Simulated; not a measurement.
# Mn2S4K4, PBEsol: a self-consistent calculation at fixed positions

Program: an electronic-structure code (development build), plane waves with its own PAW datasets. The cell matches entry 1539891 of the Crystallography Open Database, at 1.030 times its volume per atom.

## Input

Lengths are in Å, energies in eV and positions fractional. Keys for the starting density, mixing and convergence are left out.

```yaml
crystal:
  lattice:
    - [-3.49975752, 6.37953492, 3.11959056]
    - [3.49975752, -6.37953492, 3.11959056]
    - [3.49975752, 6.37953492, -3.11959056]
  atoms:
    - { symbol: Mn, position: [0.25, 0.25, 0.0] }
    - { symbol: Mn, position: [0.75, 0.75, 0.0] }
    - { symbol: S, position: [0.8965, 0.1953, 0.0918] }
    - { symbol: S, position: [0.1035, 0.8047, 0.9082] }
    - { symbol: S, position: [0.6035, 0.6953, 0.2988] }
    - { symbol: S, position: [0.3965, 0.3047, 0.7012] }
    - { symbol: K, position: [0.1478, 0.345, 0.4928] }
    - { symbol: K, position: [0.8522, 0.655, 0.5072] }
    - { symbol: K, position: [0.3522, 0.845, 0.1972] }
    - { symbol: K, position: [0.6478, 0.155, 0.8028] }
kpoints:
  mp_grid: { grid: [3, 4, 3], shift: [0.0, 0.5, 0.0] }
magnetization:
  spin_polarized: false
scf:
  occupations: { method: fermi_dirac }
  lower_state_search: "off"
hamiltonian:
  pseudopotentials: { kind: paw }
  xc: pbesol
basis:
  ecutwfc: 420
```

## Result

- Free energy: -17346.7487 eV per cell, -1734.6749 eV per atom (its zero depends on the PAW datasets)
- Energy extrapolated to zero smearing: -17346.5450 eV per cell
- Valence electrons: 90
- k-points at the start of the run: 18
- Spin: not polarised

Electrons near each atom are the smooth valence density's integral over a sphere (radii in Å: Mn 1.40, S 1.32, K 1.40). The spheres may overlap, only waves up to 11 Å⁻¹ are summed, and the values aren't ionic charges.

| Atom | Electrons |
|---|---|
| Mn 1 | 14.26 |
| Mn 2 | 14.26 |
| S 3 | 5.25 |
| S 4 | 5.25 |
| S 5 | 5.25 |
| S 6 | 5.25 |
| K 7 | 7.83 |
| K 8 | 7.83 |
| K 9 | 7.83 |
| K 10 | 7.83 |

Long-wave Fourier components of the smooth valence density, as its integral over the cell times exp(-iG·r), in electrons:

| h k l | d, Å | Re | Im |
|---|---|---|---|
| 1 -1 1 | 6.380 | 24.3 | 0.00 |
| 1 -1 0 | 6.137 | 22.4 | 0.00 |
| 0 0 1 | 6.137 | 22.4 | 0.00 |
| 1 -2 1 | 3.762 | 5.79 | 0.00 |
| 2 -1 0 | 3.762 | 5.79 | 0.00 |
| 0 1 -2 | 3.762 | -5.79 | 0.00 |
| 1 0 1 | 3.762 | -5.79 | 0.00 |
| 2 -2 1 | 3.635 | 33.3 | 0.00 |
| 1 -1 2 | 3.635 | 33.3 | 0.00 |
| 1 -1 -1 | 3.500 | 3.63 | 0.00 |
| 2 -2 2 | 3.190 | -6.49 | 0.00 |
| 1 1 -1 | 3.120 | 10.9 | 0.00 |
| 2 -2 0 | 3.068 | 20.7 | 0.00 |
| 0 0 2 | 3.068 | 20.7 | 0.00 |

This state isn't known to be the ground state.
